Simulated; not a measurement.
# Be9O9, PBE +U: a self-consistent calculation at fixed positions

Program: an electronic-structure code (development build), plane waves with its own PAW datasets. The cell is a slab in vacuum. It was generated, and needn't be a real material.

## Input

Lengths are in Å, energies in eV and positions fractional. Keys for the starting density, mixing and convergence are left out.

```yaml
crystal:
  lattice:
    - [7.99385661, 0.0, 0.0]
    - [-3.9969283, 6.9228829, 0.0]
    - [0.0, 0.0, 12.0]
  atoms:
    - { symbol: Be, position: [0.012818997, 0.006409499, 0.5] }
    - { symbol: Be, position: [0.0, 0.333333333, 0.5] }
    - { symbol: Be, position: [0.0, 0.666666667, 0.5] }
    - { symbol: Be, position: [0.333333333, 0.0, 0.5] }
    - { symbol: Be, position: [0.333333333, 0.333333333, 0.5] }
    - { symbol: Be, position: [0.333333333, 0.666666667, 0.5] }
    - { symbol: Be, position: [0.660257168, 0.006409499, 0.5] }
    - { symbol: Be, position: [0.666666667, 0.333333333, 0.5] }
    - { symbol: Be, position: [0.660257168, 0.653847669, 0.5] }
    - { symbol: O, position: [0.111111111, 0.222222222, 0.5] }
    - { symbol: O, position: [0.111111111, 0.555555556, 0.5] }
    - { symbol: O, position: [0.111111111, 0.888888889, 0.5] }
    - { symbol: O, position: [0.444444444, 0.222222222, 0.5] }
    - { symbol: O, position: [0.444444444, 0.555555556, 0.5] }
    - { symbol: O, position: [0.444444444, 0.888888889, 0.5] }
    - { symbol: O, position: [0.777777778, 0.222222222, 0.5] }
    - { symbol: O, position: [0.777777778, 0.555555556, 0.5] }
    - { symbol: O, position: [0.777777778, 0.888888889, 0.5], spin: 1.0 }
kpoints:
  mp_grid: { grid: [3, 3, 1], shift: [0.0, 0.0, 0.0] }
magnetization:
  spin_polarized: true
scf:
  occupations: { method: fermi_dirac }
hamiltonian:
  pseudopotentials: { kind: paw }
  xc: pbe
  hubbard:
    projectors: all-electron-ortho-atomic
    sites: [{ species: O, l: p, u_eff: 8.18 }]
basis:
  ecutwfc: 420
total_charge: 1
```

## Result

- Free energy: -5948.7080 eV per cell, -330.4838 eV per atom (its zero depends on the PAW datasets)
- Energy extrapolated to zero smearing: -5948.7080 eV per cell
- Valence electrons: 71
- k-points at the start of the run: 3
- Spin: collinear
- Total spin moment of the cell: about 1.0 μB

Electrons near each atom are the smooth valence density's integral over a sphere (radii in Å: Be 1.31, O 0.95). The spheres may overlap, only waves up to 11 Å⁻¹ are summed, and the values aren't ionic charges. The spin moments are the program's own, from other spheres that don't overlap.

| Atom | Electrons | Spin moment, μB |
|---|---|---|
| Be 1 | 4.75 | 0.00 |
| Be 2 | 4.73 | 0.00 |
| Be 3 | 4.73 | 0.00 |
| Be 4 | 4.72 | 0.00 |
| Be 5 | 4.72 | 0.00 |
| Be 6 | 4.73 | 0.00 |
| Be 7 | 4.75 | 0.00 |
| Be 8 | 4.72 | 0.00 |
| Be 9 | 4.75 | 0.00 |
| O 10 | 6.02 | 0.00 |
| O 11 | 6.01 | 0.00 |
| O 12 | 6.02 | 0.00 |
| O 13 | 6.01 | 0.00 |
| O 14 | 6.02 | 0.00 |
| O 15 | 6.02 | 0.00 |
| O 16 | 6.02 | 0.00 |
| O 17 | 6.02 | 0.00 |
| O 18 | 5.61 | 0.67 |

Long-wave Fourier components of the smooth valence density, as its integral over the cell times exp(-iG·r), in electrons:

| h k l | d, Å | Re | Im |
|---|---|---|---|
| 0 0 1 | 12.000 | -69.0 | 0.00 |
| 1 0 0 | 6.923 | -0.17 | -0.64 |
| 0 1 0 | 6.923 | -0.47 | -0.47 |
| 1 -1 0 | 6.923 | -0.47 | -0.47 |
| 0 0 2 | 6.000 | 63.4 | 0.00 |
| 1 0 1 | 5.997 | 0.16 | 0.59 |
| 1 0 -1 | 5.997 | 0.16 | 0.59 |
| 0 1 1 | 5.997 | 0.43 | 0.43 |
| 0 1 -1 | 5.997 | 0.43 | 0.43 |
| 1 -1 1 | 5.997 | 0.43 | 0.43 |
| 1 -1 -1 | 5.997 | 0.43 | 0.43 |
| 0 1 2 | 4.534 | -0.32 | -0.33 |
| 0 1 -2 | 4.534 | -0.32 | -0.33 |
| 1 0 2 | 4.534 | -0.13 | -0.44 |

This state isn't known to be the ground state.
